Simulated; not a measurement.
# Cd2KF6Ta, PBE: a self-consistent calculation at fixed positions

Program: an electronic-structure code (development build), plane waves with its own PAW datasets. The cell is disordered. It was generated, and needn't be a real material.

## Input

Lengths are in Å, energies in eV and positions fractional. Keys for the starting density, mixing and convergence are left out.

```yaml
crystal:
  lattice:
    - [5.351497, -0.697351, 0.439559]
    - [0.902967, 5.360097, 0.327256]
    - [-0.73716, -0.466049, 5.257999]
  atoms:
    - { symbol: Cd, position: [0.501431, 0.75925, 0.610742] }
    - { symbol: Cd, position: [0.907065, 0.765523, 0.199699] }
    - { symbol: K, position: [0.21309, 0.301489, 0.931144] }
    - { symbol: F, position: [0.582527, 0.963289, 0.993553] }
    - { symbol: F, position: [0.378476, 0.772433, 0.128111] }
    - { symbol: F, position: [0.161299, 0.810185, 0.859064] }
    - { symbol: F, position: [0.082397, 0.513675, 0.496924] }
    - { symbol: F, position: [0.701584, 0.471619, 0.927639] }
    - { symbol: F, position: [0.744046, 0.168411, 0.812522] }
    - { symbol: Ta, position: [0.70955, 0.279576, 0.364131] }
kpoints:
  mp_grid: { grid: [4, 4, 4], shift: [0.0, 0.5, 0.5] }
magnetization:
  spin_polarized: false
scf:
  occupations: { method: fermi_dirac }
  lower_state_search: "off"
hamiltonian:
  pseudopotentials: { kind: paw }
  xc: pbe
basis:
  ecutwfc: 420
```

## Result

- Free energy: -32818.4675 eV per cell, -3281.8468 eV per atom (its zero depends on the PAW datasets)
- Energy extrapolated to zero smearing: -32818.3051 eV per cell
- Valence electrons: 104
- k-points at the start of the run: 32
- Spin: not polarised

Electrons near each atom are the smooth valence density's integral over a sphere (radii in Å: Cd 1.40, K 1.40, F 0.96, Ta 1.40). The spheres may overlap, only waves up to 11 Å⁻¹ are summed, and the values aren't ionic charges.

| Atom | Electrons |
|---|---|
| Cd 1 | 18.54 |
| Cd 2 | 18.61 |
| K 3 | 7.87 |
| F 4 | 6.69 |
| F 5 | 6.65 |
| F 6 | 6.68 |
| F 7 | 6.62 |
| F 8 | 6.67 |
| F 9 | 6.66 |
| Ta 10 | 10.63 |

Long-wave Fourier components of the smooth valence density, as its integral over the cell times exp(-iG·r), in electrons:

| h k l | d, Å | Re | Im |
|---|---|---|---|
| 0 1 0 | 5.434 | -1.52 | 25.8 |
| 1 0 0 | 5.405 | -7.07 | 15.1 |
| 0 0 1 | 5.318 | 8.92 | -0.46 |
| 1 1 0 | 3.911 | 0.65 | -1.53 |
| 0 1 -1 | 3.895 | 2.30 | -2.53 |
| 1 0 -1 | 3.876 | -3.86 | 14.7 |
| 1 -1 0 | 3.758 | -15.7 | 5.53 |
| 0 1 1 | 3.713 | 15.0 | -0.38 |
| 1 0 1 | 3.711 | 14.0 | -16.0 |
| 1 1 -1 | 3.255 | -17.8 | 1.66 |
| 1 -1 1 | 3.074 | -10.2 | -18.5 |
| 1 -1 -1 | 3.065 | 21.6 | -6.47 |
| 1 1 1 | 3.056 | 14.4 | 12.4 |
| 0 2 0 | 2.717 | -30.3 | 12.4 |

This state isn't known to be the ground state.
